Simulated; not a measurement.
# Cu4O8Rb4, PBE +U: a self-consistent calculation at fixed positions

Program: an electronic-structure code (development build), plane waves with its own PAW datasets. The cell matches entry 1527506 of the Crystallography Open Database, at 0.995 times its volume per atom.

## Input

Lengths are in Å, energies in eV and positions fractional. Keys for the starting density, mixing and convergence are left out.

```yaml
crystal:
  lattice:
    - [2.38582655, 5.99950526, 0.0]
    - [4.7716531, -11.99901053, 0.0]
    - [0.0, 0.0, -5.42051807]
  atoms:
    - { symbol: Cu, position: [0.0, 0.0, 0.75] }
    - { symbol: Cu, position: [0.0, 0.5, 0.75] }
    - { symbol: Cu, position: [0.0, 0.0, 0.25] }
    - { symbol: Cu, position: [0.0, 0.5, 0.25] }
    - { symbol: O, position: [0.104, 0.448, 0.0] }
    - { symbol: O, position: [0.104, 0.948, 0.0] }
    - { symbol: O, position: [0.896, 0.052, 0.5] }
    - { symbol: O, position: [0.896, 0.552, 0.5] }
    - { symbol: O, position: [0.896, 0.052, 0.0] }
    - { symbol: O, position: [0.896, 0.552, 0.0] }
    - { symbol: O, position: [0.104, 0.448, 0.5] }
    - { symbol: O, position: [0.104, 0.948, 0.5] }
    - { symbol: Rb, position: [0.308, 0.346, 0.75] }
    - { symbol: Rb, position: [0.308, 0.846, 0.75] }
    - { symbol: Rb, position: [0.692, 0.154, 0.25] }
    - { symbol: Rb, position: [0.692, 0.654, 0.25] }
kpoints:
  mp_grid: { grid: [4, 2, 4], shift: [0.5, 0.5, 0.5] }
magnetization:
  spin_polarized: false
scf:
  occupations: { method: fermi_dirac }
hamiltonian:
  pseudopotentials: { kind: paw }
  xc: pbe
  hubbard:
    projectors: all-electron-ortho-atomic
    sites: [{ species: Cu, l: d, u_eff: 5.62 }]
basis:
  ecutwfc: 420
```

## Result

- Free energy: -44099.7282 eV per cell, -2756.2330 eV per atom (its zero depends on the PAW datasets)
- Energy extrapolated to zero smearing: -44099.7265 eV per cell
- Valence electrons: 160
- k-points at the start of the run: 8
- Spin: not polarised

Electrons near each atom are the smooth valence density's integral over a sphere (radii in Å: Cu 1.40, O 0.95, Rb 1.40). The spheres may overlap, only waves up to 11 Å⁻¹ are summed, and the values aren't ionic charges.

| Atom | Electrons |
|---|---|
| Cu 1 | 19.84 |
| Cu 2 | 19.84 |
| Cu 3 | 19.84 |
| Cu 4 | 19.84 |
| O 5 | 5.60 |
| O 6 | 5.60 |
| O 7 | 5.60 |
| O 8 | 5.60 |
| O 9 | 5.60 |
| O 10 | 5.60 |
| O 11 | 5.60 |
| O 12 | 5.60 |
| Rb 13 | 7.51 |
| Rb 14 | 7.51 |
| Rb 15 | 7.51 |
| Rb 16 | 7.51 |

Eigenvalues of the Hubbard occupation matrices (for one spin):

- Cu 1 3d: 0.67 0.98 1.00 1.00 1.00
- Cu 2 3d: 0.67 0.98 1.00 1.00 1.00
- Cu 3 3d: 0.67 0.98 1.00 1.00 1.00
- Cu 4 3d: 0.67 0.98 1.00 1.00 1.00

Long-wave Fourier components of the smooth valence density, as its integral over the cell times exp(-iG·r), in electrons:

| h k l | d, Å | Re | Im |
|---|---|---|---|
| 1 -2 0 | 6.000 | 60.5 | 0.00 |
| 0 2 0 | 4.434 | 91.2 | 0.00 |
| 1 0 0 | 4.434 | 91.2 | 0.00 |
| 1 -2 1 | 4.022 | -15.1 | 0.00 |
| 1 -2 -1 | 4.022 | 15.1 | 0.00 |
| 0 2 1 | 3.432 | -18.4 | 0.00 |
| 0 2 -1 | 3.432 | 18.4 | 0.00 |
| 1 0 1 | 3.432 | 18.4 | 0.00 |
| 1 0 -1 | 3.432 | -18.4 | 0.00 |
| 1 -4 0 | 3.065 | 59.5 | 0.00 |
| 2 -2 0 | 3.065 | 59.5 | 0.00 |
| 2 -4 0 | 3.000 | 28.0 | 0.00 |
| 0 0 2 | 2.710 | -35.8 | 0.00 |
| 1 -4 1 | 2.668 | -6.56 | 0.00 |

This state isn't known to be the ground state.
